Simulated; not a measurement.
# In8Br8BaTbN3, PBE: a self-consistent calculation at fixed positions

Program: an electronic-structure code (development build), plane waves with its own PAW datasets. The cell is a stack of two films. It was generated, and needn't be a real material.

## Input

Lengths are in Å, energies in eV and positions fractional. Keys for the starting density, mixing and convergence are left out.

```yaml
crystal:
  lattice:
    - [4.701562, 0.016294, -0.000633]
    - [0.015815, 4.505951, 0.0133]
    - [-0.004168, 0.090199, 30.99041]
  atoms:
    - { symbol: In, position: [0.954351, 0.299742, 0.154078] }
    - { symbol: In, position: [0.992009, 0.799708, 0.366402] }
    - { symbol: In, position: [0.003816, 0.332758, 0.576022] }
    - { symbol: In, position: [0.935416, 0.758556, 0.786363] }
    - { symbol: In, position: [0.479142, 0.307692, 0.054447] }
    - { symbol: In, position: [0.508317, 0.767985, 0.268925] }
    - { symbol: In, position: [0.438867, 0.223804, 0.476527] }
    - { symbol: In, position: [0.454868, 0.745957, 0.691188] }
    - { symbol: Br, position: [0.015277, 0.826582, 0.039671] }
    - { symbol: Br, position: [0.976126, 0.227569, 0.25126] }
    - { symbol: Br, position: [0.999256, 0.820514, 0.458097] }
    - { symbol: Br, position: [0.996372, 0.293146, 0.673811] }
    - { symbol: Br, position: [0.479384, 0.750587, 0.175509] }
    - { symbol: Br, position: [0.486117, 0.302401, 0.383724] }
    - { symbol: Br, position: [0.451682, 0.784991, 0.591781] }
    - { symbol: Br, position: [0.48107, 0.288548, 0.798861] }
    - { symbol: Ba, position: [0.42764, 0.120096, 0.961946] }
    - { symbol: Tb, position: [0.893017, 0.675121, 0.88852], spin: -1.95 }
    - { symbol: "N", position: [0.42514, 0.63859, 0.892279] }
    - { symbol: "N", position: [0.937324, 0.15619, 0.893167] }
    - { symbol: "N", position: [0.950695, 0.645241, 0.964244] }
kpoints:
  mp_grid: { grid: [4, 4, 1], shift: [0.0, 0.5, 0.5] }
magnetization:
  spin_polarized: true
scf:
  occupations: { method: fermi_dirac }
  lower_state_search: "off"
hamiltonian:
  pseudopotentials: { kind: paw }
  xc: pbe
basis:
  ecutwfc: 420
```

## Result

- Free energy: -84100.1808 eV per cell, -4004.7705 eV per atom (its zero depends on the PAW datasets)
- Valence electrons: 204
- Spin: collinear

Electrons near each atom are the smooth valence density's integral over a sphere (radii in Å: In 1.40, Br 1.40, Ba 1.40, Tb 1.40, N 1.02). The spheres may overlap, only waves up to 11 Å⁻¹ are summed, and the values aren't ionic charges. The spin moments are the program's own, from other spheres that don't overlap.

| Atom | Electrons | Spin moment, μB |
|---|---|---|
| In 1 | 11.23 | 0.00 |
| In 2 | 11.25 | 0.00 |
| In 3 | 11.24 | 0.00 |
| In 4 | 11.24 | -0.01 |
| In 5 | 11.28 | -0.02 |
| In 6 | 11.25 | 0.00 |
| In 7 | 11.28 | 0.00 |
| In 8 | 11.23 | 0.00 |
| Br 9 | 6.02 | 0.07 |
| Br 10 | 6.04 | 0.00 |
| Br 11 | 6.08 | 0.00 |
| Br 12 | 6.04 | 0.00 |
| Br 13 | 6.04 | 0.00 |
| Br 14 | 6.05 | 0.00 |
| Br 15 | 6.04 | 0.00 |
| Br 16 | 6.00 | 0.02 |
| Ba 17 | 7.34 | -0.01 |
| Tb 18 | 16.93 | -5.97 |
| N 19 | 4.49 | 0.71 |
| N 20 | 4.54 | 0.56 |
| N 21 | 4.41 | 0.95 |

Long-wave Fourier components of the smooth valence density, as its integral over the cell times exp(-iG·r), in electrons:

| h k l | d, Å | Re | Im |
|---|---|---|---|
| 0 0 1 | 30.990 | 11.0 | 8.40 |
| 0 0 2 | 15.495 | 3.59 | 14.4 |
| 0 0 3 | 10.330 | -3.72 | 11.1 |
| 0 0 4 | 7.747 | -10.0 | 9.31 |
| 0 0 5 | 6.198 | -4.81 | -6.90 |
| 0 0 6 | 5.165 | -10.8 | -11.2 |
| 1 0 0 | 4.702 | 10.6 | 4.59 |
| 1 0 -1 | 4.649 | 9.18 | 3.48 |
| 1 0 1 | 4.648 | 2.64 | 20.2 |
| 0 1 0 | 4.506 | -8.67 | 13.4 |
| 1 0 -2 | 4.499 | 10.4 | -20.1 |
| 1 0 2 | 4.499 | -11.1 | 3.82 |
| 0 1 1 | 4.463 | -20.8 | -2.38 |
| 0 1 -1 | 4.455 | 6.35 | 14.2 |

This state isn't known to be the ground state. An open f shell has many self-consistent states, and a run often ends in a higher one.
